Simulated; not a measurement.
# BeCl4, r2SCAN: a self-consistent calculation at fixed positions

Program: an electronic-structure code (development build), plane waves with its own PAW datasets. The system is an isolated atom, molecule or cluster in a periodic box.

## Input

Lengths are in Å, energies in eV and positions fractional. Keys for the starting density, mixing and convergence are left out.

```yaml
crystal:
  lattice:
    - [12.17662, 0.0, 0.0]
    - [0.0, 12.258216, 0.0]
    - [0.0, 0.0, 12.346745]
  atoms:
    - { symbol: Be, position: [0.539376792, 0.520042478, 0.525270097] }
    - { symbol: Cl, position: [0.529961911, 0.587298742, 0.371217893] }
    - { symbol: Cl, position: [0.623595667, 0.373898847, 0.521126927] }
    - { symbol: Cl, position: [0.376404333, 0.489594659, 0.575368238] }
    - { symbol: Cl, position: [0.609348587, 0.626101153, 0.628782107] }
kpoints:
  mp_grid: { grid: [1, 1, 1], shift: [0.0, 0.0, 0.0] }
magnetization:
  spin_polarized: false
scf:
  occupations: { method: fermi_dirac }
  lower_state_search: "off"
hamiltonian:
  pseudopotentials: { kind: paw }
  xc: r2scan
basis:
  ecutwfc: 500
```

## Result

- Free energy: -4429.7190 eV per cell, -885.9438 eV per atom (its zero depends on the PAW datasets)
- Energy extrapolated to zero smearing: -4429.5051 eV per cell
- Valence electrons: 30
- k-points at the start of the run: 1
- Spin: not polarised

Electrons near each atom are the smooth valence density's integral over a sphere (radii in Å: Be 1.31, Cl 1.28). The spheres may overlap, only waves up to 11 Å⁻¹ are summed, and the values aren't ionic charges.

| Atom | Electrons |
|---|---|
| Be 1 | 2.35 |
| Cl 2 | 6.05 |
| Cl 3 | 6.06 |
| Cl 4 | 6.04 |
| Cl 5 | 6.08 |

Long-wave Fourier components of the smooth valence density, as its integral over the cell times exp(-iG·r), in electrons:

| h k l | d, Å | Re | Im |
|---|---|---|---|
| 0 0 1 | 12.347 | -23.6 | 4.23 |
| 0 1 0 | 12.258 | -23.6 | 3.28 |
| 1 0 0 | 12.177 | -23.1 | 5.94 |
| 0 1 1 | 8.699 | 18.6 | -3.84 |
| 0 1 -1 | 8.699 | 18.8 | 2.31 |
| 1 0 1 | 8.670 | 17.3 | -6.46 |
| 1 0 -1 | 8.670 | 18.6 | -2.52 |
| 1 1 0 | 8.639 | 17.5 | -6.41 |
| 1 -1 0 | 8.639 | 18.9 | 0.51 |
| 1 1 1 | 7.078 | -15.2 | 3.45 |
| 1 1 -1 | 7.078 | -14.1 | 3.42 |
| 1 -1 1 | 7.078 | -13.7 | 3.38 |
| 1 -1 -1 | 7.078 | -13.9 | -1.86 |
| 0 0 2 | 6.173 | 9.88 | -6.77 |

This state isn't known to be the ground state.
